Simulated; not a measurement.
# O6Se2Ag6N2, a composed functional: a self-consistent calculation at fixed positions

Program: an electronic-structure code (development build), plane waves with its own PAW datasets. The cell is a known structure type with other elements put in, at an estimated volume, with no exact symmetry. It was generated, and needn't be a real material.

## Input

Lengths are in Å, energies in eV and positions fractional. Keys for the starting density, mixing and convergence are left out.

```yaml
crystal:
  lattice:
    - [4.18991, 2.4233252, 3.75002521]
    - [-4.19591691, 2.42228547, 3.75740015]
    - [-0.00390449, -4.84962692, 3.75630054]
  atoms:
    - { symbol: O, position: [0.182173, 0.150364, 0.837106] }
    - { symbol: O, position: [0.850582, 0.209037, 0.130849] }
    - { symbol: O, position: [0.141067, 0.843397, 0.193687] }
    - { symbol: O, position: [0.362642, 0.596122, 0.678097] }
    - { symbol: O, position: [0.634142, 0.688172, 0.347844] }
    - { symbol: O, position: [0.703744, 0.336171, 0.673688] }
    - { symbol: Se, position: [0.018637, 0.99867, 0.024167] }
    - { symbol: Se, position: [0.502079, 0.498393, 0.501835] }
    - { symbol: Ag, position: [0.978861, 0.836451, 0.545591] }
    - { symbol: Ag, position: [0.493656, 0.967877, 0.840466] }
    - { symbol: Ag, position: [0.81061, 0.547034, 0.96538] }
    - { symbol: Ag, position: [0.01703, 0.339112, 0.50412] }
    - { symbol: Ag, position: [0.340757, 0.498438, 0.037643] }
    - { symbol: Ag, position: [0.474595, 0.02275, 0.310528] }
    - { symbol: "N", position: [0.858437, 0.857593, 0.833514] }
    - { symbol: "N", position: [0.346577, 0.344264, 0.330425] }
kpoints:
  mp_grid: { grid: [3, 3, 3], shift: [0.5, 0.0, 0.5] }
magnetization:
  spin_polarized: false
scf:
  occupations: { method: cold, width: 0.0995 }
  lower_state_search: "off"
hamiltonian:
  pseudopotentials: { kind: paw }
  xc: { exchange: rpbe, correlation: lda }
basis:
  ecutwfc: 420
```

## Result

- Free energy: -61165.4167 eV per cell, -3822.8385 eV per atom (its zero depends on the PAW datasets)
- Energy extrapolated to zero smearing: -61165.4167 eV per cell
- Valence electrons: 192
- k-points at the start of the run: 14
- Spin: not polarised

Electrons near each atom are the smooth valence density's integral over a sphere (radii in Å: O 0.95, Se 1.40, Ag 1.40, N 1.02). The spheres may overlap, only waves up to 11 Å⁻¹ are summed, and the values aren't ionic charges.

| Atom | Electrons |
|---|---|
| O 1 | 5.73 |
| O 2 | 5.71 |
| O 3 | 5.93 |
| O 4 | 6.14 |
| O 5 | 5.80 |
| O 6 | 5.64 |
| Se 7 | 17.52 |
| Se 8 | 18.02 |
| Ag 9 | 18.29 |
| Ag 10 | 18.03 |
| Ag 11 | 18.14 |
| Ag 12 | 18.07 |
| Ag 13 | 18.19 |
| Ag 14 | 18.10 |
| N 15 | 5.05 |
| N 16 | 5.03 |

Long-wave Fourier components of the smooth valence density, as its integral over the cell times exp(-iG·r), in electrons:

| h k l | d, Å | Re | Im |
|---|---|---|---|
| 0 0 1 | 6.112 | 3.01 | 2.38 |
| 0 1 0 | 6.108 | -1.57 | 3.80 |
| 1 0 0 | 6.100 | -2.49 | -2.65 |
| 0 1 1 | 4.455 | 3.40 | 2.27 |
| 1 1 0 | 4.451 | 2.93 | -4.87 |
| 1 0 1 | 4.448 | -7.86 | 6.00 |
| 1 0 -1 | 4.198 | 9.73 | -6.78 |
| 0 1 -1 | 4.197 | 14.6 | 6.83 |
| 1 -1 0 | 4.193 | 15.8 | -3.49 |
| 1 1 1 | 3.755 | 3.72 | -5.62 |
| 1 1 -1 | 3.460 | -2.75 | -2.36 |
| 1 -1 -1 | 3.459 | -1.95 | -4.49 |
| 1 -1 1 | 3.456 | 1.88 | -2.77 |
| 0 0 2 | 3.056 | 36.7 | 8.47 |

This state isn't known to be the ground state.
